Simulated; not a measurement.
# Ca, PBE: a self-consistent calculation at fixed positions

Program: an electronic-structure code (development build), plane waves with its own PAW datasets. The system is an isolated atom, molecule or cluster in a periodic box.

## Input

Lengths are in Å, energies in eV and positions fractional. Keys for the starting density, mixing and convergence are left out.

```yaml
crystal:
  lattice:
    - [5.693682, 0.0, 0.0]
    - [0.0, 5.719625, 0.0]
    - [0.0, 0.0, 5.342262]
  atoms:
    - { symbol: Ca, position: [0.226046, 0.792769, 0.090548] }
kpoints:
  mp_grid: { grid: [1, 1, 1], shift: [0.0, 0.0, 0.0] }
magnetization:
  spin_polarized: false
scf:
  occupations: { method: fermi_dirac }
  lower_state_search: "off"
hamiltonian:
  pseudopotentials: { kind: paw }
  xc: pbe
basis:
  ecutwfc: 420
```

## Result

- Free energy: -1817.0720 eV per cell, -1817.0720 eV per atom (its zero depends on the PAW datasets)
- Energy extrapolated to zero smearing: -1817.0719 eV per cell
- Valence electrons: 10
- k-points at the start of the run: 1
- Spin: not polarised

Electrons near each atom are the smooth valence density's integral over a sphere (radii in Å: Ca 1.40). The spheres may overlap, only waves up to 11 Å⁻¹ are summed, and the values aren't ionic charges.

| Atom | Electrons |
|---|---|
| Ca 1 | 8.12 |

Long-wave Fourier components of the smooth valence density, as its integral over the cell times exp(-iG·r), in electrons:

| h k l | d, Å | Re | Im |
|---|---|---|---|
| 0 1 0 | 5.720 | 2.06 | 7.48 |
| 1 0 0 | 5.694 | 1.16 | -7.65 |
| 0 0 1 | 5.342 | 6.30 | -4.03 |
| 1 1 0 | 4.035 | 6.61 | -0.78 |
| 1 -1 0 | 4.035 | -6.08 | -2.71 |
| 0 1 1 | 3.904 | 4.84 | 4.35 |
| 0 1 -1 | 3.904 | -1.92 | 6.21 |
| 1 0 1 | 3.896 | -2.64 | -5.94 |
| 1 0 -1 | 3.896 | 4.28 | -4.89 |
| 1 1 1 | 3.220 | 4.49 | -3.69 |
| 1 1 -1 | 3.220 | 5.23 | 2.53 |
| 1 -1 1 | 3.220 | -5.75 | 0.87 |
| 1 -1 -1 | 3.220 | -3.20 | -4.85 |
| 0 2 0 | 2.860 | -4.63 | 2.76 |

This state isn't known to be the ground state.
